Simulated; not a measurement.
# Ba3Cd2As4, PBE: a self-consistent calculation at fixed positions

Program: an electronic-structure code (development build), plane waves with its own PAW datasets. The cell matches entry 1562726 of the Crystallography Open Database, at 0.970 times its volume per atom.

## Input

Lengths are in Å, energies in eV and positions fractional. Keys for the starting density, mixing and convergence are left out.

```yaml
crystal:
  lattice:
    - [0.0, 4.561659, 0.0]
    - [8.459305, -2.280829, 0.0]
    - [2.745282, 0.0, -6.689687]
  atoms:
    - { symbol: Ba, position: [0.14204, 0.28408, 0.42266] }
    - { symbol: Ba, position: [0.85796, 0.71592, 0.57734] }
    - { symbol: Ba, position: [0.0, 0.0, 0.0] }
    - { symbol: Cd, position: [0.33048, 0.66096, 0.97133] }
    - { symbol: Cd, position: [0.66952, 0.33904, 0.02867] }
    - { symbol: As, position: [0.20742, 0.41484, 0.80824] }
    - { symbol: As, position: [0.79258, 0.58516, 0.19176] }
    - { symbol: As, position: [0.49436, 0.98872, 0.67463] }
    - { symbol: As, position: [0.50564, 0.01128, 0.32537] }
kpoints:
  mp_grid: { grid: [4, 3, 3], shift: [0.5, 0.5, 0.0] }
magnetization:
  spin_polarized: false
scf:
  occupations: { method: fermi_dirac, width: 0.0295 }
  lower_state_search: "off"
hamiltonian:
  pseudopotentials: { kind: paw }
  xc: pbe
basis:
  ecutwfc: 420
```

## Result

- Free energy: -53789.7886 eV per cell, -5976.6432 eV per atom (its zero depends on the PAW datasets)
- Energy extrapolated to zero smearing: -53789.7885 eV per cell
- Valence electrons: 130
- k-points at the start of the run: 18
- Spin: not polarised

Electrons near each atom are the smooth valence density's integral over a sphere (radii in Å: Ba 1.40, Cd 1.40, As 1.40). The spheres may overlap, only waves up to 11 Å⁻¹ are summed, and the values aren't ionic charges.

| Atom | Electrons |
|---|---|
| Ba 1 | 7.38 |
| Ba 2 | 7.38 |
| Ba 3 | 7.42 |
| Cd 4 | 18.80 |
| Cd 5 | 18.80 |
| As 6 | 14.09 |
| As 7 | 14.09 |
| As 8 | 14.10 |
| As 9 | 14.10 |

Long-wave Fourier components of the smooth valence density, as its integral over the cell times exp(-iG·r), in electrons:

| h k l | d, Å | Re | Im |
|---|---|---|---|
| 0 1 0 | 7.826 | -11.3 | 0.00 |
| 0 0 1 | 6.690 | 27.2 | 0.00 |
| 0 1 1 | 6.432 | -30.4 | 0.00 |
| 1 -1 0 | 4.380 | -20.8 | 0.00 |
| 1 0 0 | 4.380 | -20.8 | 0.00 |
| 0 1 -1 | 4.337 | -28.0 | 0.00 |
| 0 2 1 | 4.129 | -21.9 | 0.00 |
| 0 2 0 | 3.913 | 16.6 | 0.00 |
| 1 0 1 | 3.857 | 20.6 | 0.00 |
| 1 -1 -1 | 3.857 | 20.6 | 0.00 |
| 0 1 2 | 3.611 | -2.90 | 0.00 |
| 1 -1 1 | 3.498 | -24.5 | 0.00 |
| 1 0 -1 | 3.498 | -24.5 | 0.00 |
| 1 1 0 | 3.434 | -11.6 | 0.00 |

This state isn't known to be the ground state.
